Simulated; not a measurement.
# CuDy, r2SCAN: a self-consistent calculation at fixed positions

Program: an electronic-structure code (development build), plane waves with its own PAW datasets. The cell is a known structure type with other elements put in, at an estimated volume. It was generated, and needn't be a real material.

## Input

Lengths are in Å, energies in eV and positions fractional. Keys for the starting density, mixing and convergence are left out.

```yaml
crystal:
  lattice:
    - [3.394465, 0.0, 0.0]
    - [0.0, 3.394465, 0.0]
    - [0.0, 0.0, 3.394465]
  atoms:
    - { symbol: Cu, position: [0.0, 0.0, 0.0] }
    - { symbol: Dy, position: [0.5, 0.5, 0.5] }
kpoints:
  mp_grid: { grid: [5, 5, 5], shift: [0.0, 0.0, 0.0] }
magnetization:
  spin_polarized: false
scf:
  occupations: { method: fermi_dirac }
  lower_state_search: standard
hamiltonian:
  pseudopotentials: { kind: paw }
  xc: r2scan
basis:
  ecutwfc: 500
```

## Result

- Free energy: -17245.1419 eV per cell, -8622.5710 eV per atom (its zero depends on the PAW datasets)
- Energy extrapolated to zero smearing: -17245.0081 eV per cell
- Valence electrons: 39
- k-points at the start of the run: 63 (the crystal's symmetry wasn't imposed)
- Spin: not polarised

Electrons near each atom are the smooth valence density's integral over a sphere (radii in Å: Cu 1.40, Dy 1.40). The spheres may overlap, only waves up to 11 Å⁻¹ are summed, and the values aren't ionic charges.

| Atom | Electrons |
|---|---|
| Cu 1 | 18.58 |
| Dy 2 | 17.84 |

Long-wave Fourier components of the smooth valence density, as its integral over the cell times exp(-iG·r), in electrons:

| h k l | d, Å | Re | Im |
|---|---|---|---|
| 0 0 1 | 3.394 | 1.72 | 0.00 |
| 0 1 0 | 3.394 | 1.72 | 0.00 |
| 1 0 0 | 3.394 | 1.72 | 0.00 |
| 0 1 1 | 2.400 | 23.4 | 0.00 |
| 0 1 -1 | 2.400 | 23.4 | 0.00 |
| 1 0 1 | 2.400 | 23.4 | 0.00 |
| 1 0 -1 | 2.400 | 23.4 | 0.00 |
| 1 1 0 | 2.400 | 23.4 | 0.00 |
| 1 -1 0 | 2.400 | 23.4 | 0.00 |
| 1 1 1 | 1.960 | 2.62 | 0.00 |
| 1 1 -1 | 1.960 | 2.62 | 0.00 |
| 1 -1 1 | 1.960 | 2.62 | 0.00 |
| 1 -1 -1 | 1.960 | 2.62 | 0.00 |
| 0 0 2 | 1.697 | 16.6 | 0.00 |

This state isn't known to be the ground state.
